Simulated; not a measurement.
# Li2O3Pr, PBE: a self-consistent calculation at fixed positions

Program: an electronic-structure code (development build), plane waves with its own PAW datasets. The cell matches entry 1530982 of the Crystallography Open Database, at 1.004 times its volume per atom.

## Input

Lengths are in Å, energies in eV and positions fractional. Keys for the starting density, mixing and convergence are left out.

```yaml
crystal:
  lattice:
    - [0.0, 4.458458, 0.0]
    - [4.792717, -2.229229, 0.0]
    - [0.0, 0.0, -3.498683]
  atoms:
    - { symbol: Li, position: [0.6595, 0.319, 0.5] }
    - { symbol: Li, position: [0.3405, 0.681, 0.5] }
    - { symbol: O, position: [0.5, 0.0, 0.0] }
    - { symbol: O, position: [0.8569, 0.7138, 0.5] }
    - { symbol: O, position: [0.1431, 0.2862, 0.5] }
    - { symbol: Pr, position: [0.0, 0.0, 0.0] }
kpoints:
  mp_grid: { grid: [5, 4, 5], shift: [0.5, 0.0, 0.0] }
magnetization:
  spin_polarized: false
scf:
  occupations: { method: fermi_dirac }
  lower_state_search: "off"
hamiltonian:
  pseudopotentials: { kind: paw }
  xc: pbe
basis:
  ecutwfc: 420
```

## Result

- Free energy: -9053.9744 eV per cell, -1508.9957 eV per atom (its zero depends on the PAW datasets)
- Energy extrapolated to zero smearing: -9053.8330 eV per cell
- Valence electrons: 37
- k-points at the start of the run: 33
- Spin: not polarised

Electrons near each atom are the smooth valence density's integral over a sphere (radii in Å: Li 1.40, O 0.95, Pr 1.40). The spheres may overlap, only waves up to 11 Å⁻¹ are summed, and the values aren't ionic charges.

| Atom | Electrons |
|---|---|
| Li 1 | 3.14 |
| Li 2 | 3.14 |
| O 3 | 5.66 |
| O 4 | 5.69 |
| O 5 | 5.69 |
| Pr 6 | 10.78 |

Long-wave Fourier components of the smooth valence density, as its integral over the cell times exp(-iG·r), in electrons:

| h k l | d, Å | Re | Im |
|---|---|---|---|
| 0 1 0 | 4.793 | 10.0 | 0.00 |
| 1 0 0 | 4.043 | 6.82 | 0.00 |
| 1 -1 0 | 4.043 | 6.82 | 0.00 |
| 0 0 1 | 3.499 | -2.31 | 0.00 |
| 0 1 1 | 2.826 | 13.0 | 0.00 |
| 0 1 -1 | 2.826 | 13.0 | 0.00 |
| 1 0 1 | 2.646 | -2.85 | 0.00 |
| 1 0 -1 | 2.646 | -2.85 | 0.00 |
| 1 -1 1 | 2.646 | -2.85 | 0.00 |
| 1 -1 -1 | 2.646 | -2.85 | 0.00 |
| 1 1 0 | 2.597 | -3.57 | 0.00 |
| 1 -2 0 | 2.597 | -3.57 | 0.00 |
| 0 2 0 | 2.396 | -1.35 | 0.00 |
| 2 -1 0 | 2.229 | 16.9 | 0.00 |

This state isn't known to be the ground state.
